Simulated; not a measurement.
# Li4Sn2Zn2, PBE: a self-consistent calculation at fixed positions

Program: an electronic-structure code (development build), plane waves with its own PAW datasets. The cell is strained, with displaced atoms. It was generated, and needn't be a real material.

## Input

Lengths are in Å, energies in eV and positions fractional. Keys for the starting density, mixing and convergence are left out.

```yaml
crystal:
  lattice:
    - [-3.437222, 6.867048, 3.443722]
    - [3.423619, -0.004173, 3.438464]
    - [3.413868, 3.419057, 0.005578]
  atoms:
    - { symbol: Li, position: [0.082368, 0.38061, 0.202879] }
    - { symbol: Li, position: [0.642544, 0.954602, 0.220909] }
    - { symbol: Li, position: [0.39749, 0.102077, 0.726749] }
    - { symbol: Li, position: [0.862996, 0.71223, 0.633726] }
    - { symbol: Sn, position: [0.028815, 0.03197, 0.955855] }
    - { symbol: Sn, position: [0.484241, 0.566378, 0.983972] }
    - { symbol: Zn, position: [0.234472, 0.843407, 0.483684] }
    - { symbol: Zn, position: [0.741436, 0.252467, 0.514896] }
kpoints:
  mp_grid: { grid: [3, 4, 5], shift: [0.0, 0.5, 0.5] }
magnetization:
  spin_polarized: false
scf:
  occupations: { method: methfessel_paxton, width: 0.0148 }
  lower_state_search: "off"
hamiltonian:
  pseudopotentials: { kind: paw }
  xc: pbe
basis:
  ecutwfc: 420
```

## Result

- Free energy: -19506.4071 eV per cell, -2438.3009 eV per atom (its zero depends on the PAW datasets)
- Energy extrapolated to zero smearing: -19506.4070 eV per cell
- Valence electrons: 64
- k-points at the start of the run: 30
- Spin: not polarised

Electrons near each atom are the smooth valence density's integral over a sphere (radii in Å: Li 1.40, Sn 1.40, Zn 1.40). The spheres may overlap, only waves up to 11 Å⁻¹ are summed, and the values aren't ionic charges.

| Atom | Electrons |
|---|---|
| Li 1 | 2.72 |
| Li 2 | 2.60 |
| Li 3 | 2.79 |
| Li 4 | 2.65 |
| Sn 5 | 12.20 |
| Sn 6 | 12.17 |
| Zn 7 | 10.95 |
| Zn 8 | 10.99 |

Long-wave Fourier components of the smooth valence density, as its integral over the cell times exp(-iG·r), in electrons:

| h k l | d, Å | Re | Im |
|---|---|---|---|
| 1 0 0 | 7.935 | 0.60 | -2.32 |
| 0 1 0 | 4.143 | 7.70 | 0.40 |
| 0 1 1 | 4.126 | -4.12 | 4.30 |
| 1 0 1 | 4.125 | -1.84 | -3.34 |
| 2 0 0 | 3.968 | 1.14 | -4.21 |
| 1 -1 0 | 3.964 | 0.84 | -1.36 |
| 1 1 1 | 3.957 | 1.91 | 0.55 |
| 0 0 1 | 3.949 | -0.30 | 3.21 |
| 1 1 0 | 3.437 | 26.7 | -8.55 |
| 2 0 1 | 3.427 | 28.8 | 1.99 |
| 1 -1 -1 | 3.422 | 25.7 | 8.39 |
| 2 1 1 | 3.151 | 0.63 | 0.18 |
| 2 -1 0 | 3.150 | -2.82 | -6.88 |
| 1 0 -1 | 3.142 | -0.53 | -3.42 |

This state isn't known to be the ground state.
